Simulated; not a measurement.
# Mn2Cl4, PBE0: a self-consistent calculation at fixed positions

Program: an electronic-structure code (development build), plane waves with its own PAW datasets. The cell is a known structure type with other elements put in, at an estimated volume. It was generated, and needn't be a real material.

## Input

Lengths are in Å, energies in eV and positions fractional. Keys for the starting density, mixing and convergence are left out.

```yaml
crystal:
  lattice:
    - [3.672607, 0.0, 0.0]
    - [0.0, 3.672607, 0.0]
    - [0.0, 0.0, 10.591006]
  atoms:
    - { symbol: Mn, position: [0.0, 0.0, 0.0], spin: 4.5 }
    - { symbol: Mn, position: [0.5, 0.5, 0.5], spin: -4.5 }
    - { symbol: Cl, position: [0.0, 0.5, 0.125] }
    - { symbol: Cl, position: [0.0, 0.5, 0.625] }
    - { symbol: Cl, position: [0.5, 0.0, 0.375] }
    - { symbol: Cl, position: [0.5, 0.0, 0.875] }
kpoints:
  mp_grid: { grid: [3, 3, 1], shift: [0, 0, 0] }
magnetization:
  spin_polarized: true
scf:
  occupations: { method: fermi_dirac }
hamiltonian:
  pseudopotentials: { kind: paw }
  xc: pbe0
basis:
  ecutwfc: 420
```

## Result

The hybrid ran on the mesh above. Its free energy and density were then corrected to a 5×5×2 mesh, by adding the change that a PBE run showed between the two meshes.

- Free energy: -12126.2803 eV per cell, -2021.0467 eV per atom (its zero depends on the PAW datasets)
- Valence electrons: 58
- k-points at the start of the run: 3
- Spin: collinear
- Total spin moment of the cell: about 0.0 μB

Electrons near each atom are the smooth valence density's integral over a sphere (radii in Å: Mn 1.40, Cl 1.28). The spheres may overlap, only waves up to 11 Å⁻¹ are summed, and the values aren't ionic charges. The spin moments are the program's own, from other spheres that don't overlap.

| Atom | Electrons | Spin moment, μB |
|---|---|---|
| Mn 1 | 14.37 | 4.21 |
| Mn 2 | 14.37 | -4.21 |
| Cl 3 | 6.37 | 0.09 |
| Cl 4 | 6.37 | -0.09 |
| Cl 5 | 6.37 | -0.09 |
| Cl 6 | 6.37 | 0.09 |

Long-wave Fourier components of the smooth valence density, as the integral over the cell of the density times exp(-iG·r), in electrons:

| h k l | d, Å | Re | Im |
|---|---|---|---|
| 0 0 2 | 5.295 | 25.8 | 0.00 |
| 0 1 1 | 3.470 | 22.1 | 0.00 |
| 0 1 -1 | 3.470 | 22.1 | 0.00 |
| 1 0 1 | 3.470 | 22.1 | 0.00 |
| 1 0 -1 | 3.470 | 22.1 | 0.00 |
| 0 1 2 | 3.018 | 0.00 | 14.3 |
| 0 1 -2 | 3.018 | 0.00 | -14.3 |
| 1 0 2 | 3.018 | 0.00 | -14.3 |
| 1 0 -2 | 3.018 | 0.00 | 14.3 |
| 0 0 4 | 2.648 | 7.69 | 0.00 |
| 1 1 0 | 2.597 | 7.82 | 0.00 |
| 1 -1 0 | 2.597 | 7.82 | 0.00 |
| 0 1 3 | 2.545 | 18.7 | 0.00 |
| 0 1 -3 | 2.545 | 18.7 | 0.00 |

This state isn't known to be the ground state. The atoms' spin moments are those before the correction to the finer mesh.
